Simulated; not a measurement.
# Ru2Sn8Mg2, a composed functional: a self-consistent calculation at fixed positions

Program: an electronic-structure code (development build), plane waves with its own PAW datasets. The cell is disordered. It was generated, and needn't be a real material.

## Input

Lengths are in Å, energies in eV and positions fractional. Keys for the starting density, mixing and convergence are left out.

```yaml
crystal:
  lattice:
    - [6.342959, 0.118507, 0.206282]
    - [0.14256, 7.595685, -0.28099]
    - [0.048587, 0.975894, 5.874688]
  atoms:
    - { symbol: Ru, position: [0.49007, 0.278663, 0.803713] }
    - { symbol: Ru, position: [0.34001, 0.929966, 0.713927] }
    - { symbol: Sn, position: [0.236672, 0.391946, 0.364044] }
    - { symbol: Sn, position: [0.6261, 0.59453, 0.95755] }
    - { symbol: Sn, position: [0.907873, 0.293042, 0.080708] }
    - { symbol: Sn, position: [0.677188, 0.953678, 0.026659] }
    - { symbol: Sn, position: [0.592099, 0.150648, 0.384142] }
    - { symbol: Sn, position: [0.1934, 0.556455, 0.908248] }
    - { symbol: Sn, position: [0.842127, 0.594674, 0.35664] }
    - { symbol: Sn, position: [0.918712, 0.807945, 0.685649] }
    - { symbol: Mg, position: [0.95862, 0.175609, 0.647637] }
    - { symbol: Mg, position: [0.361589, 0.752847, 0.301673] }
kpoints:
  mp_grid: { grid: [3, 3, 3], shift: [0.5, 0.5, 0.5] }
magnetization:
  spin_polarized: false
scf:
  occupations: { method: fermi_dirac }
  lower_state_search: "off"
hamiltonian:
  pseudopotentials: { kind: paw }
  xc:
    exchange: { pbe: { weight: 1.0, kappa: 1.019, mu: 0.2302 } }
    correlation: lyp
basis:
  ecutwfc: 420
```

## Result

- Free energy: -63887.6947 eV per cell, -5323.9746 eV per atom (its zero depends on the PAW datasets)
- Energy extrapolated to zero smearing: -63887.5458 eV per cell
- Valence electrons: 164
- k-points at the start of the run: 14
- Spin: not polarised

Electrons near each atom are the smooth valence density's integral over a sphere (radii in Å: Ru 1.40, Sn 1.40, Mg 1.40). The spheres may overlap, only waves up to 11 Å⁻¹ are summed, and the values aren't ionic charges.

| Atom | Electrons |
|---|---|
| Ru 1 | 14.90 |
| Ru 2 | 14.88 |
| Sn 3 | 12.41 |
| Sn 4 | 12.47 |
| Sn 5 | 12.44 |
| Sn 6 | 12.44 |
| Sn 7 | 12.39 |
| Sn 8 | 12.42 |
| Sn 9 | 12.36 |
| Sn 10 | 12.46 |
| Mg 11 | 8.98 |
| Mg 12 | 8.90 |

Long-wave Fourier components of the smooth valence density, as its integral over the cell times exp(-iG·r), in electrons:

| h k l | d, Å | Re | Im |
|---|---|---|---|
| 0 1 0 | 7.537 | -6.91 | -3.64 |
| 1 0 0 | 6.338 | -10.4 | 7.91 |
| 0 0 1 | 5.902 | 8.08 | 12.2 |
| 0 1 1 | 4.960 | -14.1 | 19.6 |
| 1 1 0 | 4.927 | -10.3 | 11.7 |
| 1 -1 0 | 4.779 | -14.6 | 5.29 |
| 1 0 1 | 4.406 | 1.56 | 9.98 |
| 0 1 -1 | 4.386 | -6.97 | -13.6 |
| 1 0 -1 | 4.238 | -16.8 | 12.3 |
| 1 1 1 | 4.011 | -1.51 | 5.97 |
| 1 -1 -1 | 3.809 | -18.2 | 5.16 |
| 0 2 0 | 3.768 | -9.65 | -0.20 |
| 1 -1 1 | 3.626 | 18.0 | 27.5 |
| 1 1 -1 | 3.588 | 9.92 | -13.1 |

This state isn't known to be the ground state.
